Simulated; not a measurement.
# YAu, PBE: a self-consistent calculation at fixed positions

Program: an electronic-structure code (development build), plane waves with its own PAW datasets. The cell is a known structure type with other elements put in, at an estimated volume. It was generated, and needn't be a real material.

## Input

Lengths are in Å, energies in eV and positions fractional. Keys for the starting density, mixing and convergence are left out.

```yaml
crystal:
  lattice:
    - [3.644396, 0.0, 0.0]
    - [0.0, 3.644396, 0.0]
    - [0.0, 0.0, 3.644396]
  atoms:
    - { symbol: "Y", position: [0.5, 0.5, 0.5] }
    - { symbol: Au, position: [0.0, 0.0, 0.0] }
kpoints:
  mp_grid: { grid: [5, 5, 5], shift: [0.5, 0.5, 0.5] }
magnetization:
  spin_polarized: false
scf:
  occupations: { method: fermi_dirac, width: 0.0646 }
  lower_state_search: "off"
hamiltonian:
  pseudopotentials: { kind: paw }
  xc: pbe
basis:
  ecutwfc: 420
```

## Result

- Free energy: -16999.6817 eV per cell, -8499.8409 eV per atom (its zero depends on the PAW datasets)
- Energy extrapolated to zero smearing: -16999.6651 eV per cell
- Valence electrons: 30
- k-points at the start of the run: 10
- Spin: not polarised

Electrons near each atom are the smooth valence density's integral over a sphere (radii in Å: Y 1.40, Au 1.40). The spheres may overlap, only waves up to 11 Å⁻¹ are summed, and the values aren't ionic charges.

| Atom | Electrons |
|---|---|
| Y 1 | 8.80 |
| Au 2 | 17.84 |

Long-wave Fourier components of the smooth valence density, as its integral over the cell times exp(-iG·r), in electrons:

| h k l | d, Å | Re | Im |
|---|---|---|---|
| 0 0 1 | 3.644 | 7.27 | 0.00 |
| 0 1 0 | 3.644 | 7.27 | 0.00 |
| 1 0 0 | 3.644 | 7.27 | 0.00 |
| 0 1 1 | 2.577 | 14.3 | 0.00 |
| 0 1 -1 | 2.577 | 14.3 | 0.00 |
| 1 0 1 | 2.577 | 14.3 | 0.00 |
| 1 0 -1 | 2.577 | 14.3 | 0.00 |
| 1 1 0 | 2.577 | 14.3 | 0.00 |
| 1 -1 0 | 2.577 | 14.3 | 0.00 |
| 1 1 1 | 2.104 | 4.35 | 0.00 |
| 1 1 -1 | 2.104 | 4.35 | 0.00 |
| 1 -1 1 | 2.104 | 4.35 | 0.00 |
| 1 -1 -1 | 2.104 | 4.35 | 0.00 |
| 0 0 2 | 1.822 | 8.19 | 0.00 |

This state isn't known to be the ground state.
